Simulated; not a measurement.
# Co2O4, PBE: a self-consistent calculation at fixed positions

Program: an electronic-structure code (development build), plane waves with its own PAW datasets. The cell is a known structure type with other elements put in, at an estimated volume. It was generated, and needn't be a real material.

## Input

Lengths are in Å, energies in eV and positions fractional. Keys for the starting density, mixing and convergence are left out.

```yaml
crystal:
  lattice:
    - [4.52934765, 0.0, 0.0]
    - [0.0, 4.52934765, 0.0]
    - [0.0, 0.0, 2.97737427]
  atoms:
    - { symbol: Co, position: [0.0, 0.0, 0.0], spin: 5.0 }
    - { symbol: Co, position: [0.5, 0.5, 0.5], spin: 5.0 }
    - { symbol: O, position: [0.304, 0.304, 0.0] }
    - { symbol: O, position: [0.696, 0.696, 0.0] }
    - { symbol: O, position: [0.804, 0.196, 0.5] }
    - { symbol: O, position: [0.196, 0.804, 0.5] }
kpoints:
  mp_grid: { grid: [4, 4, 6], shift: [0.5, 0.5, 0.5] }
magnetization:
  spin_polarized: true
scf:
  occupations: { method: fermi_dirac }
hamiltonian:
  pseudopotentials: { kind: paw }
  xc: pbe
basis:
  ecutwfc: 420
```

## Result

- Free energy: -12517.0601 eV per cell, -2086.1767 eV per atom (its zero depends on the PAW datasets)
- Energy extrapolated to zero smearing: -12517.0035 eV per cell
- Valence electrons: 58
- k-points at the start of the run: 9
- Spin: collinear
- Total spin moment of the cell: about 2.7 μB

Electrons near each atom are the smooth valence density's integral over a sphere (radii in Å: Co 1.39, O 0.95). The spheres may overlap, only waves up to 11 Å⁻¹ are summed, and the values aren't ionic charges. The spin moments are the program's own, from other spheres that don't overlap.

| Atom | Electrons | Spin moment, μB |
|---|---|---|
| Co 1 | 17.33 | 0.86 |
| Co 2 | 17.33 | 0.86 |
| O 3 | 5.54 | 0.20 |
| O 4 | 5.54 | 0.20 |
| O 5 | 5.54 | 0.20 |
| O 6 | 5.54 | 0.20 |

Long-wave Fourier components of the smooth valence density, as the integral over the cell of the density times exp(-iG·r), in electrons:

| h k l | d, Å | Re | Im |
|---|---|---|---|
| 1 1 0 | 3.203 | 27.4 | 0.00 |
| 1 -1 0 | 3.203 | 27.4 | 0.00 |
| 0 1 1 | 2.488 | 17.2 | 0.00 |
| 0 1 -1 | 2.488 | 17.2 | 0.00 |
| 1 0 1 | 2.488 | 17.2 | 0.00 |
| 1 0 -1 | 2.488 | 17.2 | 0.00 |
| 0 2 0 | 2.265 | 10.3 | 0.00 |
| 2 0 0 | 2.265 | 10.3 | 0.00 |
| 1 1 1 | 2.181 | -11.7 | 0.00 |
| 1 1 -1 | 2.181 | -11.7 | 0.00 |
| 1 -1 1 | 2.181 | 11.7 | 0.00 |
| 1 -1 -1 | 2.181 | 11.7 | 0.00 |
| 1 2 0 | 2.026 | 7.18 | 0.00 |
| 1 -2 0 | 2.026 | -7.18 | 0.00 |

This state isn't known to be the ground state.
